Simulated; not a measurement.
# In5AgSe8, a composed functional: a self-consistent calculation at fixed positions

Program: an electronic-structure code (development build), plane waves with its own PAW datasets. The cell is a slab in vacuum. It was generated, and needn't be a real material.

## Input

Lengths are in Å, energies in eV and positions fractional. Keys for the starting density, mixing and convergence are left out.

```yaml
crystal:
  lattice:
    - [5.810244, 0.0, 0.0]
    - [-0.113422, 5.914995, 0.0]
    - [0.0, 0.0, 27.37790165]
  atoms:
    - { symbol: In, position: [0.954804, 0.533067, 0.68472394] }
    - { symbol: In, position: [0.517452, 0.977179, 0.45969011] }
    - { symbol: In, position: [0.985194, 0.499848, 0.46220368] }
    - { symbol: In, position: [0.515625, 0.055226, 0.68953063] }
    - { symbol: Ag, position: [0.959978, 0.987044, 0.36227485] }
    - { symbol: In, position: [0.507864, 0.523776, 0.58251594] }
    - { symbol: Se, position: [0.219484, 0.2574, 0.6250129] }
    - { symbol: Se, position: [0.181078, 0.796069, 0.52055364] }
    - { symbol: Se, position: [0.731756, 0.814054, 0.62867477] }
    - { symbol: Se, position: [0.757791, 0.249249, 0.5232772] }
    - { symbol: Se, position: [0.692267, 0.72614, 0.40424161] }
    - { symbol: Se, position: [0.725037, 0.276032, 0.31046938] }
    - { symbol: Se, position: [0.268785, 0.286373, 0.41588369] }
    - { symbol: Se, position: [0.242919, 0.707469, 0.31230833] }
kpoints:
  mp_grid: { grid: [3, 3, 1], shift: [0.5, 0.0, 0.0] }
magnetization:
  spin_polarized: false
scf:
  occupations: { method: fermi_dirac, width: 0.1236 }
  lower_state_search: "off"
hamiltonian:
  pseudopotentials: { kind: paw }
  xc: { exchange: { slater: 0.3, b88: 0.7 }, correlation: vwn5 }
efield:
  axis: 3
  dipole_correction: true
basis:
  ecutwfc: 420
```

## Result

- Free energy: -79472.8415 eV per cell, -5676.6315 eV per atom (its zero depends on the PAW datasets)
- Energy extrapolated to zero smearing: -79472.5766 eV per cell
- Valence electrons: 212
- k-points at the start of the run: 5
- Spin: not polarised

Electrons near each atom are the smooth valence density's integral over a sphere (radii in Å: In 1.40, Ag 1.40, Se 1.40). The spheres may overlap, only waves up to 11 Å⁻¹ are summed, and the values aren't ionic charges.

| Atom | Electrons |
|---|---|
| In 1 | 11.39 |
| In 2 | 11.53 |
| In 3 | 11.55 |
| In 4 | 11.41 |
| Ag 5 | 18.01 |
| In 6 | 11.45 |
| Se 7 | 15.01 |
| Se 8 | 14.94 |
| Se 9 | 15.16 |
| Se 10 | 15.00 |
| Se 11 | 15.13 |
| Se 12 | 14.60 |
| Se 13 | 15.03 |
| Se 14 | 14.57 |

Long-wave Fourier components of the smooth valence density, as its integral over the cell times exp(-iG·r), in electrons:

| h k l | d, Å | Re | Im |
|---|---|---|---|
| 0 0 1 | 27.378 | -151 | -9.90 |
| 0 0 2 | 13.689 | 28.1 | 11.7 |
| 0 0 3 | 9.126 | 45.6 | -7.25 |
| 0 0 4 | 6.845 | -31.4 | 5.20 |
| 0 1 0 | 5.915 | 3.11 | 1.09 |
| 1 0 0 | 5.809 | 4.55 | 11.4 |
| 0 1 1 | 5.782 | 1.96 | -7.19 |
| 0 1 -1 | 5.782 | -5.17 | 4.56 |
| 1 0 1 | 5.683 | -3.42 | -17.6 |
| 1 0 -1 | 5.683 | -1.80 | 4.79 |
| 0 0 5 | 5.476 | -14.4 | -9.23 |
| 0 1 2 | 5.430 | -7.04 | 12.2 |
| 0 1 -2 | 5.430 | 1.67 | -10.6 |
| 1 0 2 | 5.348 | -2.57 | 11.2 |

This state isn't known to be the ground state.
